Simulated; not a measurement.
# Br7Mo6, r2SCAN: a self-consistent calculation at fixed positions

Program: an electronic-structure code (development build), plane waves with its own PAW datasets. The cell is a known structure type with other elements put in, then strained and with its atoms displaced. It was generated, and needn't be a real material.

## Input

Lengths are in Å, energies in eV and positions fractional. Keys for the starting density, mixing and convergence are left out.

```yaml
crystal:
  lattice:
    - [0.000531, 3.42773, 0.001502]
    - [9.299354, -1.712425, 0.001258]
    - [-3.244487, 1.709516, -8.78144]
  atoms:
    - { symbol: Br, position: [0.336167, 0.837909, 0.042747] }
    - { symbol: Br, position: [0.648501, 0.145292, 0.929906] }
    - { symbol: Br, position: [0.201929, 0.495405, 0.161439] }
    - { symbol: Br, position: [0.73289, 0.501007, 0.842892] }
    - { symbol: Mo, position: [0.089207, 0.710023, 0.437683] }
    - { symbol: Mo, position: [0.835411, 0.313822, 0.592644] }
    - { symbol: Mo, position: [0.316971, 0.013539, 0.373737] }
    - { symbol: Mo, position: [0.678562, 0.006099, 0.647908] }
    - { symbol: Mo, position: [0.795782, 0.702369, 0.147434] }
    - { symbol: Mo, position: [0.237472, 0.278017, 0.821635] }
    - { symbol: Br, position: [0.478568, 0.494867, 0.516381] }
    - { symbol: Br, position: [0.044893, 0.835912, 0.74603] }
    - { symbol: Br, position: [0.883516, 0.16101, 0.267373] }
kpoints:
  mp_grid: { grid: [5, 2, 2], shift: [0.0, 0.0, 0.0] }
magnetization:
  spin_polarized: false
scf:
  occupations: { method: fermi_dirac }
  lower_state_search: "off"
hamiltonian:
  pseudopotentials: { kind: paw }
  xc: r2scan
basis:
  ecutwfc: 500
```

## Result

- Free energy: -49351.5888 eV per cell, -3796.2761 eV per atom (its zero depends on the PAW datasets)
- Energy extrapolated to zero smearing: -49351.4083 eV per cell
- Valence electrons: 133
- k-points at the start of the run: 12
- Spin: not polarised

Electrons near each atom are the smooth valence density's integral over a sphere (radii in Å: Br 1.40, Mo 1.40). The spheres may overlap, only waves up to 11 Å⁻¹ are summed, and the values aren't ionic charges.

| Atom | Electrons |
|---|---|
| Br 1 | 6.31 |
| Br 2 | 6.37 |
| Br 3 | 6.24 |
| Br 4 | 6.43 |
| Mo 5 | 12.24 |
| Mo 6 | 12.53 |
| Mo 7 | 12.26 |
| Mo 8 | 12.37 |
| Mo 9 | 12.56 |
| Mo 10 | 12.68 |
| Br 11 | 6.22 |
| Br 12 | 6.19 |
| Br 13 | 6.22 |

Long-wave Fourier components of the smooth valence density, as its integral over the cell times exp(-iG·r), in electrons:

| h k l | d, Å | Re | Im |
|---|---|---|---|
| 0 0 1 | 8.781 | -14.8 | 6.23 |
| 0 1 0 | 8.723 | 6.42 | -1.26 |
| 0 1 -1 | 7.657 | -31.6 | 1.77 |
| 0 1 1 | 5.333 | 15.7 | 2.88 |
| 0 1 -2 | 4.617 | -13.9 | 1.96 |
| 0 2 -1 | 4.592 | 8.81 | -0.70 |
| 0 0 2 | 4.391 | -2.66 | -2.55 |
| 0 2 0 | 4.361 | -7.85 | -2.21 |
| 0 2 -2 | 3.828 | -9.91 | -0.18 |
| 0 1 2 | 3.469 | 1.14 | 11.5 |
| 0 2 1 | 3.458 | -24.6 | -2.56 |
| 1 0 0 | 3.345 | 6.65 | 3.20 |
| 1 -1 1 | 3.344 | 6.72 | 3.55 |
| 1 -1 0 | 3.264 | -9.18 | -7.32 |

This state isn't known to be the ground state.
